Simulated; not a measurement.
# RbF3Pb, LDA with spin-orbit coupling: a self-consistent calculation at fixed positions

Program: an electronic-structure code (development build), plane waves with its own PAW datasets. The cell is a known structure type with other elements put in, at an estimated volume. It was generated, and needn't be a real material.

## Input

Lengths are in Å, energies in eV and positions fractional. Keys for the starting density, mixing and convergence are left out.

```yaml
crystal:
  lattice:
    - [4.678169, 0.0, 0.0]
    - [0.0, 4.678169, 0.0]
    - [0.0, 0.0, 4.678169]
  atoms:
    - { symbol: Rb, position: [0.5, 0.5, 0.5] }
    - { symbol: F, position: [0.5, 0.0, 0.0] }
    - { symbol: F, position: [0.0, 0.5, 0.0] }
    - { symbol: F, position: [0.0, 0.0, 0.5] }
    - { symbol: Pb, position: [0.0, 0.0, 0.0] }
kpoints:
  mp_grid: { grid: [4, 4, 4], shift: [0.5, 0.5, 0.5] }
magnetization:
  noncollinear: true
  spin_orbit: true
scf:
  occupations: { method: fermi_dirac, width: 0.039 }
hamiltonian:
  pseudopotentials: { kind: paw_fr }
  xc: lda
basis:
  ecutwfc: 420
```

## Result

- Free energy: -17195.1105 eV per cell, -3439.0221 eV per atom (its zero depends on the PAW datasets)
- Energy extrapolated to zero smearing: -17195.1105 eV per cell
- Valence electrons: 44
- k-points at the start of the run: 4
- Spin: spinor wavefunctions, with every site's spin moment under 0.01 μB

Electrons near each atom are the smooth valence density's integral over a sphere (radii in Å: Rb 1.40, F 0.96, Pb 1.40). The spheres may overlap, only waves up to 11 Å⁻¹ are summed, and the values aren't ionic charges.

| Atom | Electrons |
|---|---|
| Rb 1 | 7.41 |
| F 2 | 6.65 |
| F 3 | 6.65 |
| F 4 | 6.65 |
| Pb 5 | 11.96 |

Long-wave Fourier components of the smooth valence density, as its integral over the cell times exp(-iG·r), in electrons:

| h k l | d, Å | Re | Im |
|---|---|---|---|
| 0 0 1 | 4.678 | 10.6 | 0.00 |
| 0 1 0 | 4.678 | 10.6 | 0.00 |
| 1 0 0 | 4.678 | 10.6 | 0.00 |
| 0 1 1 | 3.308 | 7.06 | 0.00 |
| 0 1 -1 | 3.308 | 7.06 | 0.00 |
| 1 0 1 | 3.308 | 7.06 | 0.00 |
| 1 0 -1 | 3.308 | 7.06 | 0.00 |
| 1 1 0 | 3.308 | 7.06 | 0.00 |
| 1 -1 0 | 3.308 | 7.06 | 0.00 |
| 1 1 1 | 2.701 | -12.4 | 0.00 |
| 1 1 -1 | 2.701 | -12.4 | 0.00 |
| 1 -1 1 | 2.701 | -12.4 | 0.00 |
| 1 -1 -1 | 2.701 | -12.4 | 0.00 |
| 0 0 2 | 2.339 | 22.2 | 0.00 |

This state isn't known to be the ground state.
